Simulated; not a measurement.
# Ga2B2Te6, PBE: a self-consistent calculation at fixed positions

Program: an electronic-structure code (development build), plane waves with its own PAW datasets. The cell is a known structure type with other elements put in, at an estimated volume. It was generated, and needn't be a real material.

## Input

Lengths are in Å, energies in eV and positions fractional. Keys for the starting density, mixing and convergence are left out.

```yaml
crystal:
  lattice:
    - [3.182607, 5.51243, 0.0]
    - [-3.182607, 5.51243, 0.0]
    - [0.0, -3.674953, 6.587667]
  atoms:
    - { symbol: Ga, position: [0.0, 0.0, 0.0] }
    - { symbol: Ga, position: [0.5, 0.5, 0.5] }
    - { symbol: B, position: [0.25, 0.25, 0.75] }
    - { symbol: B, position: [0.75, 0.75, 0.25] }
    - { symbol: Te, position: [0.55201, 0.25, 0.75] }
    - { symbol: Te, position: [0.94799, 0.55201, 0.75] }
    - { symbol: Te, position: [0.25, 0.94799, 0.75] }
    - { symbol: Te, position: [0.44799, 0.75, 0.25] }
    - { symbol: Te, position: [0.05201, 0.44799, 0.25] }
    - { symbol: Te, position: [0.75, 0.05201, 0.25] }
kpoints:
  mp_grid: { grid: [4, 4, 3], shift: [0.5, 0.5, 0.5] }
magnetization:
  spin_polarized: false
scf:
  occupations: { method: fermi_dirac }
  lower_state_search: "off"
hamiltonian:
  pseudopotentials: { kind: paw }
  xc: pbe
basis:
  ecutwfc: 420
```

## Result

- Free energy: -49751.7284 eV per cell, -4975.1728 eV per atom (its zero depends on the PAW datasets)
- Energy extrapolated to zero smearing: -49751.6888 eV per cell
- Valence electrons: 128
- k-points at the start of the run: 16
- Spin: not polarised

Electrons near each atom are the smooth valence density's integral over a sphere (radii in Å: Ga 1.40, B 1.15, Te 1.40). The spheres may overlap, only waves up to 11 Å⁻¹ are summed, and the values aren't ionic charges.

| Atom | Electrons |
|---|---|
| Ga 1 | 12.01 |
| Ga 2 | 12.01 |
| B 3 | 3.65 |
| B 4 | 3.65 |
| Te 5 | 14.40 |
| Te 6 | 14.40 |
| Te 7 | 14.40 |
| Te 8 | 14.40 |
| Te 9 | 14.40 |
| Te 10 | 14.40 |

Long-wave Fourier components of the smooth valence density, as its integral over the cell times exp(-iG·r), in electrons:

| h k l | d, Å | Re | Im |
|---|---|---|---|
| 0 1 -1 | 4.814 | 8.38 | 0.00 |
| 1 0 -1 | 4.814 | 8.38 | 0.00 |
| 1 1 0 | 4.814 | 8.39 | 0.00 |
| 0 1 1 | 3.679 | 31.3 | 0.00 |
| 1 0 1 | 3.679 | 31.3 | 0.00 |
| 1 1 -2 | 3.679 | 31.3 | 0.00 |
| 0 0 2 | 3.294 | -45.1 | 0.00 |
| 1 2 -1 | 3.183 | -6.46 | 0.00 |
| 1 -1 0 | 3.183 | -6.46 | 0.00 |
| 2 1 -1 | 3.183 | -6.46 | 0.00 |
| 1 2 0 | 2.866 | 45.2 | 0.00 |
| 1 -1 1 | 2.866 | 45.2 | 0.00 |
| 1 -1 -1 | 2.866 | -45.2 | 0.00 |
| 2 1 0 | 2.866 | -45.2 | 0.00 |

This state isn't known to be the ground state.
